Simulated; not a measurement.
# Cu2PNa4, PBE: a self-consistent calculation at fixed positions

Program: an electronic-structure code (development build), plane waves with its own PAW datasets. The cell is a crystal's, with a point defect. It was generated, and needn't be a real material.

## Input

Lengths are in Å, energies in eV and positions fractional. Keys for the starting density, mixing and convergence are left out.

```yaml
crystal:
  lattice:
    - [4.370265, 3.505806, 0.048664]
    - [4.411588, -3.557133, 0.014479]
    - [-0.038599, -0.025957, -5.27233]
  atoms:
    - { symbol: Cu, position: [0.499519, 0.527553, 0.980913] }
    - { symbol: Cu, position: [0.485842, 0.48522, 0.515508] }
    - { symbol: P, position: [0.760554, 0.18698, 0.176837] }
    - { symbol: Na, position: [0.688044, 0.973121, 0.743566] }
    - { symbol: Na, position: [0.348913, 0.049701, 0.248532] }
    - { symbol: Na, position: [0.961933, 0.748065, 0.291953] }
    - { symbol: Na, position: [0.052257, 0.310334, 0.716253] }
kpoints:
  mp_grid: { grid: [4, 3, 4], shift: [0.0, 0.0, 0.5] }
magnetization:
  spin_polarized: false
scf:
  occupations: { method: gaussian, width: 0.0115 }
  lower_state_search: "off"
hamiltonian:
  pseudopotentials: { kind: paw }
  xc: pbe
basis:
  ecutwfc: 420
```

## Result

- Free energy: -19950.9551 eV per cell, -2850.1364 eV per atom (its zero depends on the PAW datasets)
- Energy extrapolated to zero smearing: -19950.9551 eV per cell
- Valence electrons: 79
- k-points at the start of the run: 24
- Spin: not polarised

Electrons near each atom are the smooth valence density's integral over a sphere (radii in Å: Cu 1.40, P 1.39, Na 1.40). The spheres may overlap, only waves up to 11 Å⁻¹ are summed, and the values aren't ionic charges.

| Atom | Electrons |
|---|---|
| Cu 1 | 18.31 |
| Cu 2 | 18.23 |
| P 3 | 4.37 |
| Na 4 | 8.34 |
| Na 5 | 8.34 |
| Na 6 | 8.33 |
| Na 7 | 8.24 |

Long-wave Fourier components of the smooth valence density, as its integral over the cell times exp(-iG·r), in electrons:

| h k l | d, Å | Re | Im |
|---|---|---|---|
| 0 1 0 | 5.535 | -20.7 | -2.66 |
| 1 0 0 | 5.472 | -27.0 | 2.40 |
| 0 0 1 | 5.272 | -2.30 | 0.48 |
| 1 1 0 | 4.390 | 19.1 | 4.77 |
| 1 0 -1 | 3.829 | 2.85 | 4.69 |
| 0 1 -1 | 3.820 | -6.49 | 9.34 |
| 0 1 1 | 3.815 | 8.70 | -4.26 |
| 1 0 1 | 3.765 | -9.06 | 0.00 |
| 1 -1 0 | 3.531 | 26.1 | 4.29 |
| 1 1 -1 | 3.398 | 0.07 | -6.51 |
| 1 1 1 | 3.350 | 4.73 | -5.26 |
| 1 -1 -1 | 2.947 | 23.8 | -0.41 |
| 1 -1 1 | 2.921 | -26.1 | 6.01 |
| 0 2 0 | 2.768 | 26.1 | -0.55 |

This state isn't known to be the ground state.
